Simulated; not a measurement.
# Ta6P5, r2SCAN: a self-consistent calculation at fixed positions

Program: an electronic-structure code (development build), plane waves with its own PAW datasets. The cell is a known structure type with other elements put in, at an estimated volume, with no exact symmetry. It was generated, and needn't be a real material.

## Input

Lengths are in Å, energies in eV and positions fractional. Keys for the starting density, mixing and convergence are left out.

```yaml
crystal:
  lattice:
    - [6.16274264, -0.0149451, 0.05784731]
    - [3.09431518, -5.3410506, 0.01223266]
    - [1.99958812, -0.02315058, -5.60052341]
  atoms:
    - { symbol: Ta, position: [0.930822, 0.672276, 0.19765] }
    - { symbol: Ta, position: [0.416561, 0.667042, 0.755712] }
    - { symbol: Ta, position: [0.112623, 0.322047, 0.760127] }
    - { symbol: Ta, position: [0.596624, 0.304835, 0.251945] }
    - { symbol: P, position: [0.180124, 0.671578, 0.492844] }
    - { symbol: P, position: [0.787818, 0.334705, 0.525683] }
    - { symbol: P, position: [0.353888, 0.325877, 0.995711] }
    - { symbol: P, position: [0.608584, 0.699173, 0.028512] }
    - { symbol: Ta, position: [0.25292, 0.977599, 0.307499] }
    - { symbol: Ta, position: [0.756572, 0.025144, 0.781838] }
    - { symbol: P, position: [0.472041, 0.01853, 0.529864] }
kpoints:
  mp_grid: { grid: [4, 4, 3], shift: [0.5, 0.5, 0.5] }
magnetization:
  spin_polarized: false
scf:
  occupations: { method: fermi_dirac }
  lower_state_search: "off"
hamiltonian:
  pseudopotentials: { kind: paw }
  xc: r2scan
basis:
  ecutwfc: 500
```

## Result

- Free energy: -63463.3661 eV per cell, -5769.3969 eV per atom (its zero depends on the PAW datasets)
- Energy extrapolated to zero smearing: -63463.2510 eV per cell
- Valence electrons: 103
- k-points at the start of the run: 24
- Spin: not polarised

Electrons near each atom are the smooth valence density's integral over a sphere (radii in Å: Ta 1.40, P 1.39). The spheres may overlap, only waves up to 11 Å⁻¹ are summed, and the values aren't ionic charges.

| Atom | Electrons |
|---|---|
| Ta 1 | 11.12 |
| Ta 2 | 11.52 |
| Ta 3 | 11.35 |
| Ta 4 | 11.37 |
| P 5 | 5.35 |
| P 6 | 5.35 |
| P 7 | 5.50 |
| P 8 | 5.30 |
| Ta 9 | 11.67 |
| Ta 10 | 11.42 |
| P 11 | 5.51 |

Long-wave Fourier components of the smooth valence density, as its integral over the cell times exp(-iG·r), in electrons:

| h k l | d, Å | Re | Im |
|---|---|---|---|
| 0 0 1 | 5.619 | -0.95 | 1.59 |
| 0 1 0 | 5.333 | -0.25 | -1.23 |
| 1 1 0 | 5.117 | 1.35 | 2.79 |
| 1 0 0 | 5.106 | -6.06 | -2.63 |
| 1 1 1 | 4.488 | -4.91 | 5.87 |
| 1 0 1 | 4.462 | 1.64 | 4.74 |
| 0 1 1 | 3.881 | -2.11 | 1.47 |
| 0 1 -1 | 3.856 | -7.86 | 2.55 |
| 1 0 -1 | 3.337 | -1.17 | 5.32 |
| 1 1 -1 | 3.332 | -5.72 | 5.44 |
| 1 2 0 | 3.038 | 3.61 | -0.09 |
| 1 -1 0 | 3.031 | -4.31 | -0.25 |
| 2 1 1 | 3.021 | -6.40 | 0.53 |
| 2 1 0 | 2.912 | -29.4 | 5.64 |

This state isn't known to be the ground state.
